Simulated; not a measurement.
# Cu4Sn4, a composed functional: a self-consistent calculation at fixed positions

Program: an electronic-structure code (development build), plane waves with its own PAW datasets. The cell is strained, with displaced atoms. It was generated, and needn't be a real material.

## Input

Lengths are in Å, energies in eV and positions fractional. Keys for the starting density, mixing and convergence are left out.

```yaml
crystal:
  lattice:
    - [4.298418, -0.011011, -5.235492]
    - [-2.158928, 3.74976, -0.000151]
    - [4.306646, -0.006684, 5.242271]
  atoms:
    - { symbol: Cu, position: [0.010476, 0.012514, 0.009329] }
    - { symbol: Cu, position: [0.507472, 0.974197, 0.506698] }
    - { symbol: Cu, position: [0.244139, 0.980372, 0.735313] }
    - { symbol: Cu, position: [0.748932, 0.0192, 0.222782] }
    - { symbol: Sn, position: [0.017214, 0.676292, 0.294841] }
    - { symbol: Sn, position: [0.562212, 0.675355, 0.827726] }
    - { symbol: Sn, position: [0.456757, 0.35484, 0.212728] }
    - { symbol: Sn, position: [0.941267, 0.35987, 0.70047] }
kpoints:
  mp_grid: { grid: [3, 5, 3], shift: [0.5, 0.5, 0.0] }
magnetization:
  spin_polarized: false
scf:
  occupations: { method: fermi_dirac }
  lower_state_search: "off"
hamiltonian:
  pseudopotentials: { kind: paw }
  xc: { exchange: { b88: 0.73, rpbe: 0.27 }, correlation: pbe }
basis:
  ecutwfc: 420
```

## Result

- Free energy: -50695.8793 eV per cell, -6336.9849 eV per atom (its zero depends on the PAW datasets)
- Energy extrapolated to zero smearing: -50695.8303 eV per cell
- Valence electrons: 132
- k-points at the start of the run: 23
- Spin: not polarised

Electrons near each atom are the smooth valence density's integral over a sphere (radii in Å: Cu 1.40, Sn 1.40). The spheres may overlap, only waves up to 11 Å⁻¹ are summed, and the values aren't ionic charges.

| Atom | Electrons |
|---|---|
| Cu 1 | 18.52 |
| Cu 2 | 18.43 |
| Cu 3 | 18.44 |
| Cu 4 | 18.65 |
| Sn 5 | 12.18 |
| Sn 6 | 12.18 |
| Sn 7 | 12.14 |
| Sn 8 | 12.15 |

Long-wave Fourier components of the smooth valence density, as its integral over the cell times exp(-iG·r), in electrons:

| h k l | d, Å | Re | Im |
|---|---|---|---|
| 0 0 1 | 6.076 | 2.76 | -1.28 |
| 1 0 0 | 6.066 | 0.98 | 4.02 |
| 1 0 -1 | 5.239 | -1.72 | 3.38 |
| 0 1 -1 | 3.999 | 4.80 | -2.25 |
| 1 -1 0 | 3.999 | -1.63 | 0.56 |
| 0 1 0 | 3.745 | 42.4 | 3.54 |
| 1 -1 1 | 3.737 | 48.1 | -1.55 |
| 1 0 1 | 3.724 | 41.1 | 2.33 |
| 1 0 -2 | 3.164 | -3.19 | 2.30 |
| 2 0 -1 | 3.160 | -4.16 | 0.59 |
| 1 -1 -1 | 3.048 | 27.9 | 7.40 |
| 1 1 -1 | 3.046 | -26.4 | 4.51 |
| 0 1 -2 | 3.044 | 31.7 | 12.0 |
| 2 -1 0 | 3.041 | -29.1 | -10.6 |

This state isn't known to be the ground state.
